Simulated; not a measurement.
# Zn6Ge3La2, a composed functional: a self-consistent calculation at fixed positions

Program: an electronic-structure code (development build), plane waves with its own PAW datasets. The cell matches entry 1533546 of the Crystallography Open Database, at 1.028 times its volume per atom.

## Input

Lengths are in Å, energies in eV and positions fractional. Keys for the starting density, mixing and convergence are left out.

```yaml
crystal:
  lattice:
    - [7.780528, 0.0, 0.0]
    - [-3.890264, 6.738138, 0.0]
    - [0.0, 0.0, 4.188211]
  atoms:
    - { symbol: Zn, position: [0.188, 0.0, 0.0] }
    - { symbol: Zn, position: [0.812, 0.812, 0.0] }
    - { symbol: Zn, position: [0.0, 0.188, 0.0] }
    - { symbol: Ge, position: [0.3775, 0.0, 0.5] }
    - { symbol: Ge, position: [0.6225, 0.6225, 0.5] }
    - { symbol: Ge, position: [0.0, 0.3775, 0.5] }
    - { symbol: La, position: [0.3333, 0.6667, 0.0] }
    - { symbol: La, position: [0.6667, 0.3333, 0.0] }
    - { symbol: Zn, position: [0.7089, 0.0, 0.5] }
    - { symbol: Zn, position: [0.2911, 0.2911, 0.5] }
    - { symbol: Zn, position: [0.0, 0.7089, 0.5] }
kpoints:
  mp_grid: { grid: [3, 3, 4], shift: [0.0, 0.0, 0.5] }
magnetization:
  spin_polarized: false
scf:
  occupations: { method: fermi_dirac }
  lower_state_search: "off"
hamiltonian:
  pseudopotentials: { kind: paw }
  xc: { exchange: pbe, correlation: pbe }
basis:
  ecutwfc: 420
```

## Result

- Free energy: -45304.3384 eV per cell, -4118.5762 eV per atom (its zero depends on the PAW datasets)
- Energy extrapolated to zero smearing: -45304.2958 eV per cell
- Valence electrons: 136
- k-points at the start of the run: 8
- Spin: not polarised

Electrons near each atom are the smooth valence density's integral over a sphere (radii in Å: Zn 1.40, Ge 1.40, La 1.40). The spheres may overlap, only waves up to 11 Å⁻¹ are summed, and the values aren't ionic charges.

| Atom | Electrons |
|---|---|
| Zn 1 | 11.39 |
| Zn 2 | 11.39 |
| Zn 3 | 11.39 |
| Ge 4 | 13.13 |
| Ge 5 | 13.13 |
| Ge 6 | 13.13 |
| La 7 | 8.18 |
| La 8 | 8.18 |
| Zn 9 | 11.19 |
| Zn 10 | 11.19 |
| Zn 11 | 11.19 |

Long-wave Fourier components of the smooth valence density, as its integral over the cell times exp(-iG·r), in electrons:

| h k l | d, Å | Re | Im |
|---|---|---|---|
| 0 1 0 | 6.738 | 10.5 | 0.00 |
| 1 0 0 | 6.738 | 10.5 | 0.00 |
| 1 -1 0 | 6.738 | 10.5 | 0.00 |
| 0 0 1 | 4.188 | -21.6 | 0.00 |
| 1 1 0 | 3.890 | -16.7 | -14.2 |
| 1 -2 0 | 3.890 | -16.7 | -14.2 |
| 2 -1 0 | 3.890 | -16.7 | 14.2 |
| 0 1 1 | 3.557 | 11.2 | 0.00 |
| 0 1 -1 | 3.557 | 11.2 | 0.00 |
| 1 0 1 | 3.557 | 11.2 | 0.00 |
| 1 0 -1 | 3.557 | 11.2 | 0.00 |
| 1 -1 1 | 3.557 | 11.2 | 0.00 |
| 1 -1 -1 | 3.557 | 11.2 | 0.00 |
| 0 2 0 | 3.369 | -4.19 | 0.00 |

This state isn't known to be the ground state.
